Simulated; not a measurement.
# CoMn, PBE: a self-consistent calculation at fixed positions

Program: an electronic-structure code (development build), plane waves with its own PAW datasets. The cell is a known structure type with other elements put in, at an estimated volume, with no exact symmetry. It was generated, and needn't be a real material.

## Input

Lengths are in Å, energies in eV and positions fractional. Keys for the starting density, mixing and convergence are left out.

```yaml
crystal:
  lattice:
    - [2.8468244, -0.1751874, 0.02981409]
    - [-0.00231223, 2.8342772, 0.03946922]
    - [0.06806941, 0.00520198, 2.78333793]
  atoms:
    - { symbol: Co, position: [0.005129921, 0.992466075, 0.978828581], spin: 1.91, spin_axis: [0.0, 0.0, 1.0] }
    - { symbol: Mn, position: [0.507087316, 0.536389567, 0.498816163], spin: 2.86, spin_axis: [0.86603, 0.0, -0.5] }
kpoints:
  mp_grid: { grid: [6, 6, 6], shift: [0.5, 0.5, 0.0] }
magnetization:
  noncollinear: true
  spin_orbit: false
scf:
  occupations: { method: cold, width: 0.1289 }
hamiltonian:
  pseudopotentials: { kind: paw }
  xc: pbe
basis:
  ecutwfc: 420
```

## Result

The moments were held by a constraint that the input above leaves out: spin_locking {"lock_directions": true}.

- Free energy: -9024.4341 eV per cell, -4512.2170 eV per atom (its zero depends on the PAW datasets)
- Energy extrapolated to zero smearing: -9024.4318 eV per cell
- Valence electrons: 32
- k-points at the start of the run: 108
- Spin: spinor wavefunctions
- Total spin moment of the cell: about (2.7, 0.0, -1.6) μB

Electrons near each atom are the smooth valence density's integral over a sphere (radii in Å: Co 1.39, Mn 1.40). The spheres may overlap, only waves up to 11 Å⁻¹ are summed, and the values aren't ionic charges. The spin moments are the program's own, under a smooth weight round each atom that overlaps its neighbours', so an atom can show some of a neighbour's spin and they needn't add up to the total.

| Atom | Electrons | Spin moment (x, y, z), μB |
|---|---|---|
| Co 1 | 17.11 | 0.13, 0.00, -0.07 |
| Mn 2 | 14.89 | 2.51, 0.00, -1.45 |

Long-wave Fourier components of the smooth valence density, as its integral over the cell times exp(-iG·r), in electrons:

| h k l | d, Å | Re | Im |
|---|---|---|---|
| 1 0 0 | 2.845 | 2.23 | 0.05 |
| 0 1 0 | 2.829 | 2.47 | 2.87 |
| 0 0 1 | 2.782 | 2.11 | 1.54 |
| 1 -1 0 | 2.072 | 17.4 | 0.63 |
| 1 0 1 | 2.026 | 17.1 | 0.69 |
| 0 1 1 | 2.002 | 16.7 | 0.08 |
| 0 1 -1 | 1.966 | 16.5 | -2.51 |
| 1 0 -1 | 1.954 | 16.5 | -1.91 |
| 1 1 0 | 1.946 | 16.2 | -1.81 |
| 1 -1 1 | 1.672 | 2.02 | -0.73 |
| 1 -1 -1 | 1.651 | 1.83 | -2.71 |
| 1 1 1 | 1.623 | 2.01 | 2.67 |
| 1 1 -1 | 1.568 | 2.03 | 0.66 |
| 2 0 0 | 1.423 | 11.3 | -0.85 |
